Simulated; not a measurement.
# O4Rb2Sm2, PBE with spin-orbit coupling: a self-consistent calculation at fixed positions

Program: an electronic-structure code (development build), plane waves with its own PAW datasets. The cell matches entry 1534330 of the Crystallography Open Database, at 0.987 times its volume per atom.

## Input

Lengths are in Å, energies in eV and positions fractional. Keys for the starting density, mixing and convergence are left out.

```yaml
crystal:
  lattice:
    - [0.0, 6.198644, 0.0]
    - [3.57879, 0.0, 0.0]
    - [0.0, -2.066211, 6.487286]
  atoms:
    - { symbol: O, position: [0.22, 0.0, 0.66] }
    - { symbol: O, position: [0.72, 0.5, 0.66] }
    - { symbol: O, position: [0.28, 0.5, 0.34] }
    - { symbol: O, position: [0.78, 0.0, 0.34] }
    - { symbol: Rb, position: [0.0, 0.0, 0.0] }
    - { symbol: Rb, position: [0.5, 0.5, 0.0] }
    - { symbol: Sm, position: [0.0, 0.5, 0.5], spin: 5, spin_axis: [0.0, -0.30348, 0.95284] }
    - { symbol: Sm, position: [0.5, 0.0, 0.5], spin: 5, spin_axis: [0.0, -0.30348, 0.95284] }
kpoints:
  mp_grid: { grid: [3, 5, 3], shift: [0.5, 0.5, 0.0] }
magnetization:
  noncollinear: true
  spin_orbit: true
scf:
  occupations: { method: fermi_dirac, width: 0.0511 }
hamiltonian:
  pseudopotentials: { kind: paw_fr }
  xc: pbe
basis:
  ecutwfc: 420
```

## Result

- Free energy: -25320.6554 eV per cell, -3165.0819 eV per atom (its zero depends on the PAW datasets)
- Energy extrapolated to zero smearing: -25320.6197 eV per cell
- Valence electrons: 74
- k-points at the start of the run: 15
- Spin: spinor wavefunctions
- Total spin moment of the cell: about (0.0, -0.2, 9.9) μB

Electrons near each atom are the smooth valence density's integral over a sphere (radii in Å: O 0.95, Rb 1.40, Sm 1.40). The spheres may overlap, only waves up to 11 Å⁻¹ are summed, and the values aren't ionic charges. The spin moments are the program's own, under a smooth weight round each atom that overlaps its neighbours', so an atom can show some of a neighbour's spin and they needn't add up to the total.

| Atom | Electrons | Spin moment (x, y, z), μB |
|---|---|---|
| O 1 | 5.66 | 0.00, 0.00, 0.04 |
| O 2 | 5.66 | 0.00, 0.00, 0.04 |
| O 3 | 5.66 | 0.00, 0.00, 0.04 |
| O 4 | 5.66 | 0.00, 0.00, 0.04 |
| Rb 5 | 7.50 | 0.00, 0.00, 0.00 |
| Rb 6 | 7.50 | 0.00, 0.00, 0.00 |
| Sm 7 | 13.91 | 0.00, -0.11, 4.78 |
| Sm 8 | 13.91 | 0.00, -0.11, 4.78 |

Long-wave Fourier components of the smooth valence density, as the integral over the cell of the density times exp(-iG·r), in electrons:

| h k l | d, Å | Re | Im |
|---|---|---|---|
| 0 0 1 | 6.487 | -25.1 | 0.00 |
| 0 0 2 | 3.244 | 19.5 | 0.00 |
| 1 1 0 | 3.061 | -5.64 | 0.00 |
| 1 -1 0 | 3.061 | -5.64 | 0.00 |
| 2 0 -1 | 3.061 | -5.64 | 0.00 |
| 2 0 0 | 2.953 | 8.43 | 0.00 |
| 1 1 -1 | 2.953 | 8.43 | 0.00 |
| 1 -1 -1 | 2.953 | 8.43 | 0.00 |
| 1 1 1 | 2.614 | 34.1 | 0.00 |
| 1 -1 1 | 2.614 | 34.1 | 0.00 |
| 2 0 -2 | 2.614 | 34.1 | 0.00 |
| 2 0 1 | 2.425 | 4.45 | 0.00 |
| 1 1 -2 | 2.425 | 4.45 | 0.00 |
| 1 -1 -2 | 2.425 | 4.45 | 0.00 |

A later search on this cell and these settings reached a state 1.0 meV per atom lower, so the state above isn't the ground state. An open f shell has many self-consistent states, and a run often ends in a higher one.
